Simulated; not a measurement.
# Nb4O12K4, PBE +U: a self-consistent calculation at fixed positions

Program: an electronic-structure code (development build), plane waves with its own PAW datasets. The cell is a crystal's, with a point defect. It was generated, and needn't be a real material.

## Input

Lengths are in Å, energies in eV and positions fractional. Keys for the starting density, mixing and convergence are left out.

```yaml
crystal:
  lattice:
    - [4.03003507, 4.03003507, 0.0]
    - [-4.03003507, 4.03003507, 0.0]
    - [0.0, 0.0, 8.06007014]
  atoms:
    - { symbol: Nb, position: [0.0, 0.0, 0.0], spin: 1.0 }
    - { symbol: Nb, position: [0.0, 0.0, 0.5] }
    - { symbol: Nb, position: [0.5, 0.5, 0.0] }
    - { symbol: Nb, position: [0.5, 0.5, 0.5] }
    - { symbol: O, position: [0.259936711, 0.740063289, 0.0] }
    - { symbol: O, position: [0.25, 0.75, 0.5] }
    - { symbol: O, position: [0.740063289, 0.259936711, 0.0] }
    - { symbol: O, position: [0.75, 0.25, 0.5] }
    - { symbol: O, position: [0.259936711, 0.259936711, 0.0] }
    - { symbol: O, position: [0.25, 0.25, 0.5] }
    - { symbol: O, position: [0.740063289, 0.740063289, 0.0] }
    - { symbol: O, position: [0.75, 0.75, 0.5] }
    - { symbol: O, position: [0.0, 0.0, 0.259936711] }
    - { symbol: O, position: [0.0, 0.0, 0.740063289] }
    - { symbol: O, position: [0.5, 0.5, 0.25] }
    - { symbol: O, position: [0.5, 0.5, 0.75] }
    - { symbol: K, position: [0.5, 0.0, 0.25] }
    - { symbol: K, position: [0.5, 0.0, 0.75] }
    - { symbol: K, position: [0.0, 0.5, 0.25] }
    - { symbol: K, position: [0.0, 0.5, 0.75] }
kpoints:
  mp_grid: { grid: [3, 3, 3], shift: [0.0, 0.0, 0.0] }
magnetization:
  spin_polarized: true
scf:
  occupations: { method: fermi_dirac, width: 0.0307 }
hamiltonian:
  pseudopotentials: { kind: paw }
  xc: pbe
  hubbard:
    projectors: all-electron-ortho-atomic
    sites: [{ species: Nb, l: d, u_eff: 4.57 }]
basis:
  ecutwfc: 420
total_charge: -1
```

## Result

- Free energy: -31159.9406 eV per cell, -1557.9970 eV per atom (its zero depends on the PAW datasets)
- Energy extrapolated to zero smearing: -31159.9406 eV per cell
- Valence electrons: 161
- k-points at the start of the run: 14 (the crystal's symmetry wasn't imposed)
- Spin: collinear
- Total spin moment of the cell: about 1.0 μB

Electrons near each atom are the smooth valence density's integral over a sphere (radii in Å: Nb 1.40, O 0.95, K 1.40). The spheres may overlap, only waves up to 11 Å⁻¹ are summed, and the values aren't ionic charges. The spin moments are the program's own, from other spheres that don't overlap.

| Atom | Electrons | Spin moment, μB |
|---|---|---|
| Nb 1 | 11.44 | 0.48 |
| Nb 2 | 12.00 | 0.04 |
| Nb 3 | 12.22 | 0.04 |
| Nb 4 | 11.78 | 0.02 |
| O 5 | 5.79 | -0.01 |
| O 6 | 5.78 | 0.00 |
| O 7 | 5.79 | -0.01 |
| O 8 | 5.78 | 0.00 |
| O 9 | 5.79 | -0.01 |
| O 10 | 5.78 | 0.00 |
| O 11 | 5.79 | -0.01 |
| O 12 | 5.78 | 0.00 |
| O 13 | 5.78 | -0.01 |
| O 14 | 5.78 | -0.01 |
| O 15 | 5.78 | -0.01 |
| O 16 | 5.78 | -0.01 |
| K 17 | 7.95 | 0.00 |
| K 18 | 7.95 | 0.00 |
| K 19 | 7.94 | 0.00 |
| K 20 | 7.94 | 0.00 |

Long-wave Fourier components of the smooth valence density, as its integral over the cell times exp(-iG·r), in electrons:

| h k l | d, Å | Re | Im |
|---|---|---|---|
| 0 0 1 | 8.060 | -0.67 | 0.00 |
| 0 1 0 | 5.699 | -1.41 | 0.00 |
| 1 0 0 | 5.699 | -1.36 | 0.00 |
| 0 1 1 | 4.654 | -2.05 | 0.00 |
| 0 1 -1 | 4.654 | -2.05 | 0.00 |
| 1 0 1 | 4.654 | -2.02 | 0.00 |
| 1 0 -1 | 4.654 | -2.02 | 0.00 |
| 0 0 2 | 4.030 | 29.7 | 0.00 |
| 1 1 0 | 4.030 | 29.7 | 0.00 |
| 1 -1 0 | 4.030 | 29.7 | 0.00 |
| 1 1 1 | 3.605 | -0.49 | 0.00 |
| 1 1 -1 | 3.605 | -0.49 | 0.00 |
| 1 -1 1 | 3.605 | -0.49 | 0.00 |
| 1 -1 -1 | 3.605 | -0.49 | 0.00 |

This state isn't known to be the ground state.
